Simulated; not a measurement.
# Cd2Se4O10, PBE: a self-consistent calculation at fixed positions

Program: an electronic-structure code (development build), plane waves with its own PAW datasets. The cell is strained, with displaced atoms. It was generated, and needn't be a real material.

## Input

Lengths are in Å, energies in eV and positions fractional. Keys for the starting density, mixing and convergence are left out.

```yaml
crystal:
  lattice:
    - [3.785323, 5.661801, -0.180827]
    - [4.302962, -6.028753, -0.37856]
    - [3.342774, -0.226703, -5.710138]
  atoms:
    - { symbol: Cd, position: [0.61171, 0.437732, 0.745688] }
    - { symbol: Cd, position: [0.408262, 0.596028, 0.25268] }
    - { symbol: Se, position: [0.291172, 0.004782, 0.399065] }
    - { symbol: Se, position: [0.996374, 0.722741, 0.097546] }
    - { symbol: Se, position: [0.720243, 0.987863, 0.610885] }
    - { symbol: Se, position: [0.017221, 0.300746, 0.861295] }
    - { symbol: O, position: [0.476317, 0.926685, 0.257592] }
    - { symbol: O, position: [0.076559, 0.529856, 0.23128] }
    - { symbol: O, position: [0.525737, 0.104695, 0.711021] }
    - { symbol: O, position: [0.923745, 0.484076, 0.749539] }
    - { symbol: O, position: [0.433401, 0.295092, 0.182953] }
    - { symbol: O, position: [0.745113, 0.602384, 0.312989] }
    - { symbol: O, position: [0.599561, 0.720853, 0.839946] }
    - { symbol: O, position: [0.255394, 0.394319, 0.675735] }
    - { symbol: O, position: [0.063399, 0.897159, 0.260921] }
    - { symbol: O, position: [0.898654, 0.079607, 0.74864] }
kpoints:
  mp_grid: { grid: [3, 3, 4], shift: [0.0, 0.5, 0.0] }
magnetization:
  spin_polarized: false
scf:
  occupations: { method: fermi_dirac }
hamiltonian:
  pseudopotentials: { kind: paw }
  xc: pbe
basis:
  ecutwfc: 420
```

## Result

- Free energy: -44044.4462 eV per cell, -2752.7779 eV per atom (its zero depends on the PAW datasets)
- Energy extrapolated to zero smearing: -44044.4462 eV per cell
- Valence electrons: 164
- k-points at the start of the run: 19
- Spin: not polarised

Electrons near each atom are the smooth valence density's integral over a sphere (radii in Å: Cd 1.40, Se 1.40, O 0.95). The spheres may overlap, only waves up to 11 Å⁻¹ are summed, and the values aren't ionic charges.

| Atom | Electrons |
|---|---|
| Cd 1 | 18.57 |
| Cd 2 | 18.55 |
| Se 3 | 15.65 |
| Se 4 | 16.61 |
| Se 5 | 15.92 |
| Se 6 | 17.18 |
| O 7 | 5.64 |
| O 8 | 5.69 |
| O 9 | 5.51 |
| O 10 | 5.75 |
| O 11 | 5.62 |
| O 12 | 5.91 |
| O 13 | 5.72 |
| O 14 | 6.11 |
| O 15 | 5.55 |
| O 16 | 5.67 |

Long-wave Fourier components of the smooth valence density, as its integral over the cell times exp(-iG·r), in electrons:

| h k l | d, Å | Re | Im |
|---|---|---|---|
| 0 1 0 | 5.960 | -13.3 | 4.67 |
| 1 -1 0 | 5.826 | 4.05 | -1.01 |
| 0 1 1 | 5.759 | 18.1 | 1.27 |
| 1 0 0 | 5.654 | -8.01 | 3.05 |
| 0 0 1 | 5.465 | -3.06 | 2.47 |
| 1 0 1 | 5.359 | -19.9 | 4.87 |
| 1 -1 -1 | 4.035 | 19.3 | -2.04 |
| 1 1 1 | 4.034 | 6.90 | -1.83 |
| 1 -1 1 | 3.938 | -17.0 | 0.64 |
| 0 2 1 | 3.469 | -61.4 | 5.00 |
| 1 -2 0 | 3.452 | -22.5 | -1.73 |
| 1 -2 -1 | 3.442 | 25.1 | 2.93 |
| 1 1 0 | 3.344 | 1.39 | -0.61 |
| 0 1 -1 | 3.277 | -56.0 | 5.23 |

This state isn't known to be the ground state.
